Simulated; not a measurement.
# TbCu, a composed functional: a self-consistent calculation at fixed positions

Program: an electronic-structure code (development build), plane waves with its own PAW datasets. The cell is a known structure type with other elements put in, then strained and with its atoms displaced. It was generated, and needn't be a real material.

## Input

Lengths are in Å, energies in eV and positions fractional. Keys for the starting density, mixing and convergence are left out.

```yaml
crystal:
  lattice:
    - [3.589677, -0.006706, 0.004879]
    - [-0.006706, 3.587636, -0.009473]
    - [0.004879, -0.009473, 3.587657]
  atoms:
    - { symbol: Tb, position: [0.463238, 0.475346, 0.465822] }
    - { symbol: Cu, position: [0.069427, 0.967728, 0.885245] }
kpoints:
  mp_grid: { grid: [5, 5, 5], shift: [0.0, 0.5, 0.5] }
magnetization:
  spin_polarized: false
scf:
  occupations: { method: methfessel_paxton, width: 0.0298 }
hamiltonian:
  pseudopotentials: { kind: paw }
  xc: { exchange: r2scan, correlation: pbe }
basis:
  ecutwfc: 500
```

## Result

- Free energy: -16580.5130 eV per cell, -8290.2565 eV per atom (its zero depends on the PAW datasets)
- Energy extrapolated to zero smearing: -16580.5128 eV per cell
- Valence electrons: 38
- k-points at the start of the run: 63
- Spin: not polarised

Electrons near each atom are the smooth valence density's integral over a sphere (radii in Å: Tb 1.40, Cu 1.40). The spheres may overlap, only waves up to 11 Å⁻¹ are summed, and the values aren't ionic charges.

| Atom | Electrons |
|---|---|
| Tb 1 | 16.77 |
| Cu 2 | 18.41 |

Long-wave Fourier components of the smooth valence density, as its integral over the cell times exp(-iG·r), in electrons:

| h k l | d, Å | Re | Im |
|---|---|---|---|
| 1 0 0 | 3.590 | 1.53 | -9.67 |
| 0 0 1 | 3.588 | -0.95 | 7.62 |
| 0 1 0 | 3.588 | 2.53 | 1.16 |
| 0 1 -1 | 2.543 | 21.6 | -7.24 |
| 1 -1 0 | 2.542 | 20.7 | -7.22 |
| 1 0 1 | 2.541 | 21.9 | 8.08 |
| 1 0 -1 | 2.534 | 15.3 | -12.0 |
| 1 1 0 | 2.533 | 22.2 | 0.67 |
| 0 1 1 | 2.530 | 17.3 | 14.3 |
| 1 -1 1 | 2.080 | 3.79 | -1.39 |
| 1 1 -1 | 2.071 | -1.34 | -10.9 |
| 1 -1 -1 | 2.069 | -5.66 | -10.2 |
| 1 1 1 | 2.067 | 3.56 | 0.85 |
| 2 0 0 | 1.795 | 12.5 | -5.07 |

This state isn't known to be the ground state.
